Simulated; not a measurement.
# Sb2Na2Ti3OAlCu2, a composed functional: a self-consistent calculation at fixed positions

Program: an electronic-structure code (development build), plane waves with its own PAW datasets. The cell is a stack of two films. It was generated, and needn't be a real material.

## Input

Lengths are in Å, energies in eV and positions fractional. Keys for the starting density, mixing and convergence are left out.

```yaml
crystal:
  lattice:
    - [4.14676, 0.066113, 0.023982]
    - [0.066113, 4.276962, 0.006189]
    - [0.065521, 0.016909, 11.771691]
  atoms:
    - { symbol: Sb, position: [0.431663, 0.714945, 0.615188] }
    - { symbol: Sb, position: [0.927087, 0.228034, 0.256377] }
    - { symbol: Na, position: [0.428369, 0.708722, 0.339116] }
    - { symbol: Na, position: [0.93038, 0.21793, 0.535843] }
    - { symbol: Ti, position: [0.431121, 0.218656, 0.083082] }
    - { symbol: Ti, position: [0.927392, 0.713719, 0.086735] }
    - { symbol: O, position: [0.43738, 0.719697, 0.085394] }
    - { symbol: Al, position: [0.632328, 0.520308, 0.782376] }
    - { symbol: Ti, position: [0.137063, 0.015869, 0.783356] }
    - { symbol: Cu, position: [0.640472, 0.011595, 0.920975] }
    - { symbol: Cu, position: [0.134201, 0.511267, 0.918982] }
kpoints:
  mp_grid: { grid: [4, 4, 2], shift: [0.5, 0.0, 0.0] }
magnetization:
  spin_polarized: false
scf:
  occupations: { method: cold, width: 0.064 }
  lower_state_search: "off"
hamiltonian:
  pseudopotentials: { kind: paw }
  xc: { exchange: r2scan, correlation: pbe }
basis:
  ecutwfc: 500
```

## Result

- Free energy: -37859.5182 eV per cell, -3441.7744 eV per atom (its zero depends on the PAW datasets)
- Energy extrapolated to zero smearing: -37859.5175 eV per cell
- Valence electrons: 131
- k-points at the start of the run: 16
- Spin: not polarised

Electrons near each atom are the smooth valence density's integral over a sphere (radii in Å: Sb 1.40, Na 1.40, Ti 1.40, O 0.95, Al 1.40, Cu 1.40). The spheres may overlap, only waves up to 11 Å⁻¹ are summed, and the values aren't ionic charges.

| Atom | Electrons |
|---|---|
| Sb 1 | 13.40 |
| Sb 2 | 13.27 |
| Na 3 | 8.26 |
| Na 4 | 8.30 |
| Ti 5 | 11.02 |
| Ti 6 | 11.07 |
| O 7 | 5.74 |
| Al 8 | 2.40 |
| Ti 9 | 10.80 |
| Cu 10 | 18.76 |
| Cu 11 | 18.75 |

Long-wave Fourier components of the smooth valence density, as its integral over the cell times exp(-iG·r), in electrons:

| h k l | d, Å | Re | Im |
|---|---|---|---|
| 0 0 1 | 11.771 | 36.0 | 6.86 |
| 0 0 2 | 5.886 | 12.7 | 3.86 |
| 0 1 0 | 4.275 | 5.09 | 3.93 |
| 1 0 0 | 4.145 | 0.58 | -6.94 |
| 0 1 1 | 4.022 | -5.00 | 6.23 |
| 0 1 -1 | 4.015 | 8.95 | -7.17 |
| 0 0 3 | 3.924 | 4.50 | 25.4 |
| 1 0 1 | 3.924 | 10.5 | -2.29 |
| 1 0 -1 | 3.896 | -7.76 | 1.35 |
| 0 1 2 | 3.463 | -0.35 | 8.14 |
| 0 1 -2 | 3.455 | -12.1 | 0.45 |
| 1 0 2 | 3.407 | -7.73 | 11.1 |
| 1 0 -2 | 3.371 | -8.21 | -3.68 |
| 1 1 0 | 3.024 | -0.56 | -0.03 |

This state isn't known to be the ground state.
